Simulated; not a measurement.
# Sn2Al2Sr3, a composed functional: a self-consistent calculation at fixed positions

Program: an electronic-structure code (development build), plane waves with its own PAW datasets. The cell is strained, with displaced atoms. It was generated, and needn't be a real material.

## Input

Lengths are in Å, energies in eV and positions fractional. Keys for the starting density, mixing and convergence are left out.

```yaml
crystal:
  lattice:
    - [-0.057585, 0.054217, 4.938943]
    - [4.501877, -0.041437, -0.052006]
    - [2.18788, 9.787941, -2.386936]
  atoms:
    - { symbol: Sn, position: [0.341974, 0.626051, 0.700596] }
    - { symbol: Sn, position: [0.666024, 0.32539, 0.278373] }
    - { symbol: Al, position: [0.431142, 0.07351, 0.883658] }
    - { symbol: Al, position: [0.552771, 0.941445, 0.137848] }
    - { symbol: Sr, position: [0.005294, 0.532626, 0.004575] }
    - { symbol: Sr, position: [0.166326, 0.823935, 0.365291] }
    - { symbol: Sr, position: [0.819335, 0.167408, 0.623729] }
kpoints:
  mp_grid: { grid: [3, 3, 1], shift: [0, 0, 0] }
magnetization:
  spin_polarized: false
scf:
  occupations: { method: methfessel_paxton, width: 0.0878 }
hamiltonian:
  pseudopotentials: { kind: paw }
  xc:
    exchange: pbe
    correlation: pbe
    exx: { coeff: 0.142, omega: 0.316 }
basis:
  ecutwfc: 420
```

## Result

The hybrid ran on the mesh above. Its free energy and density were then corrected to a 4×4×2 mesh, by adding the change that a PBE run showed between the two meshes.

- Free energy: -23768.6701 eV per cell, -3395.5243 eV per atom (its zero depends on the PAW datasets)
- Valence electrons: 64
- k-points at the start of the run: 5
- Spin: not polarised

Electrons near each atom are the smooth valence density's integral over a sphere (radii in Å: Sn 1.40, Al 1.40, Sr 1.40). The spheres may overlap, only waves up to 11 Å⁻¹ are summed, and the values aren't ionic charges.

| Atom | Electrons |
|---|---|
| Sn 1 | 12.32 |
| Sn 2 | 12.45 |
| Al 3 | 1.97 |
| Al 4 | 2.16 |
| Sr 5 | 7.99 |
| Sr 6 | 8.04 |
| Sr 7 | 8.02 |

Long-wave Fourier components of the smooth valence density, as its integral over the cell times exp(-iG·r), in electrons:

| h k l | d, Å | Re | Im |
|---|---|---|---|
| 0 0 1 | 9.833 | -6.12 | -1.34 |
| 0 0 2 | 4.916 | -13.5 | -3.10 |
| 1 0 0 | 4.813 | -1.25 | 0.21 |
| 1 0 -1 | 4.764 | -6.86 | 1.08 |
| 0 1 0 | 4.404 | -9.95 | -0.53 |
| 0 1 1 | 4.370 | -13.0 | -1.54 |
| 1 0 1 | 3.985 | 12.7 | -0.51 |
| 1 0 -2 | 3.903 | 11.3 | -2.41 |
| 0 1 -1 | 3.742 | 2.15 | 2.70 |
| 0 1 2 | 3.679 | 1.80 | 5.19 |
| 1 -1 -1 | 3.365 | 21.0 | -5.77 |
| 1 1 0 | 3.289 | 21.3 | 4.15 |
| 0 0 3 | 3.278 | 23.6 | 2.87 |
| 1 -1 0 | 3.211 | -18.1 | 0.13 |

This state isn't known to be the ground state.
